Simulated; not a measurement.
# ReO6Ba2Ca, PBE: a self-consistent calculation at fixed positions

Program: an electronic-structure code (development build), plane waves with its own PAW datasets. The cell is a slab in vacuum. It was generated, and needn't be a real material.

## Input

Lengths are in Å, energies in eV and positions fractional. Keys for the starting density, mixing and convergence are left out.

```yaml
crystal:
  lattice:
    - [6.084069, 0.0, 0.0]
    - [2.981639, 5.112513, 0.0]
    - [0.0, 0.0, 22.4672734]
  atoms:
    - { symbol: Re, position: [0.130296, 0.135235, 0.47317843] }
    - { symbol: O, position: [0.970332, 0.428571, 0.52640075] }
    - { symbol: O, position: [0.455058, 0.927343, 0.52732029] }
    - { symbol: O, position: [0.279721, 0.819083, 0.42446273] }
    - { symbol: O, position: [0.847053, 0.247076, 0.42530506] }
    - { symbol: O, position: [0.285574, 0.274186, 0.4264938] }
    - { symbol: O, position: [0.988755, 0.945145, 0.52165208] }
    - { symbol: Ba, position: [0.464115, 0.42004, 0.5307119] }
    - { symbol: Ba, position: [0.793024, 0.790651, 0.41637254] }
    - { symbol: Ca, position: [0.807514, 0.749927, 0.58362746] }
kpoints:
  mp_grid: { grid: [4, 4, 1], shift: [0.5, 0.0, 0.0] }
magnetization:
  spin_polarized: false
scf:
  occupations: { method: fermi_dirac }
hamiltonian:
  pseudopotentials: { kind: paw }
  xc: pbe
basis:
  ecutwfc: 420
```

## Result

- Free energy: -27994.1823 eV per cell, -2799.4182 eV per atom (its zero depends on the PAW datasets)
- Energy extrapolated to zero smearing: -27994.1018 eV per cell
- Valence electrons: 81
- k-points at the start of the run: 8
- Spin: not polarised

Electrons near each atom are the smooth valence density's integral over a sphere (radii in Å: Re 1.40, O 0.95, Ba 1.40, Ca 1.40). The spheres may overlap, only waves up to 11 Å⁻¹ are summed, and the values aren't ionic charges.

| Atom | Electrons |
|---|---|
| Re 1 | 14.46 |
| O 2 | 5.72 |
| O 3 | 5.61 |
| O 4 | 5.59 |
| O 5 | 5.66 |
| O 6 | 5.65 |
| O 7 | 5.62 |
| Ba 8 | 7.32 |
| Ba 9 | 7.28 |
| Ca 10 | 8.65 |

Long-wave Fourier components of the smooth valence density, as the integral over the cell of the density times exp(-iG·r), in electrons:

| h k l | d, Å | Re | Im |
|---|---|---|---|
| 0 0 1 | 22.467 | -74.9 | -5.86 |
| 0 0 2 | 11.234 | 58.5 | 9.92 |
| 0 0 3 | 7.489 | -36.9 | -10.7 |
| 0 0 4 | 5.617 | 15.6 | 7.90 |
| 1 0 0 | 5.256 | 12.7 | -3.10 |
| 1 1 0 | 5.201 | -8.49 | -10.5 |
| 1 0 1 | 5.117 | -16.4 | 2.37 |
| 1 0 -1 | 5.117 | -7.37 | 5.65 |
| 0 1 0 | 5.112 | 10.6 | -1.95 |
| 1 1 1 | 5.067 | 3.64 | 8.15 |
| 1 1 -1 | 5.067 | 10.8 | 13.0 |
| 0 1 1 | 4.985 | -14.6 | -0.07 |
| 0 1 -1 | 4.985 | -5.51 | 6.01 |
| 1 0 2 | 4.760 | 17.9 | -3.21 |

This state isn't known to be the ground state.
